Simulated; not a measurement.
# KScS2, PBEsol: a self-consistent calculation at fixed positions

Program: an electronic-structure code (development build), plane waves with its own PAW datasets. The cell matches entry 2020007 of the Crystallography Open Database, at 1.003 times its volume per atom.

## Input

Lengths are in Å, energies in eV and positions fractional. Keys for the starting density, mixing and convergence are left out.

```yaml
crystal:
  lattice:
    - [3.814617, 0.0, 0.0]
    - [-1.907308, 3.303558, 0.0]
    - [0.0, -2.202369, 7.247301]
  atoms:
    - { symbol: K, position: [0.0, 0.0, 0.0] }
    - { symbol: Sc, position: [0.5, 0.0, 0.5] }
    - { symbol: S, position: [0.23113, 0.46226, 0.69339] }
    - { symbol: S, position: [0.76887, 0.53774, 0.30661] }
kpoints:
  mp_grid: { grid: [6, 6, 3], shift: [0.0, 0.0, 0.0] }
magnetization:
  spin_polarized: false
scf:
  occupations: { method: gaussian, width: 0.016 }
  lower_state_search: "off"
hamiltonian:
  pseudopotentials: { kind: paw }
  xc: pbesol
basis:
  ecutwfc: 420
```

## Result

- Free energy: -5404.4174 eV per cell, -1351.1043 eV per atom (its zero depends on the PAW datasets)
- Energy extrapolated to zero smearing: -5404.4174 eV per cell
- Valence electrons: 32
- k-points at the start of the run: 34
- Spin: not polarised

Electrons near each atom are the smooth valence density's integral over a sphere (radii in Å: K 1.40, Sc 1.40, S 1.32). The spheres may overlap, only waves up to 11 Å⁻¹ are summed, and the values aren't ionic charges.

| Atom | Electrons |
|---|---|
| K 1 | 7.88 |
| Sc 2 | 9.52 |
| S 3 | 5.37 |
| S 4 | 5.37 |

Long-wave Fourier components of the smooth valence density, as its integral over the cell times exp(-iG·r), in electrons:

| h k l | d, Å | Re | Im |
|---|---|---|---|
| 0 0 1 | 7.247 | -5.53 | 0.00 |
| 0 0 2 | 3.624 | 7.66 | 0.00 |
| 1 0 0 | 3.266 | -0.50 | 0.00 |
| 0 1 -1 | 3.266 | -0.50 | 0.00 |
| 1 -1 0 | 3.266 | -0.50 | 0.00 |
| 1 0 -1 | 3.161 | 6.14 | 0.00 |
| 1 -1 1 | 3.161 | 6.14 | 0.00 |
| 0 1 0 | 3.161 | 6.14 | 0.00 |
| 0 1 -2 | 2.823 | 15.0 | 0.00 |
| 1 0 1 | 2.823 | 15.0 | 0.00 |
| 1 -1 -1 | 2.823 | 15.0 | 0.00 |
| 1 0 -2 | 2.631 | 1.13 | 0.00 |
| 1 -1 2 | 2.631 | 1.13 | 0.00 |
| 0 1 1 | 2.631 | 1.13 | 0.00 |

This state isn't known to be the ground state.
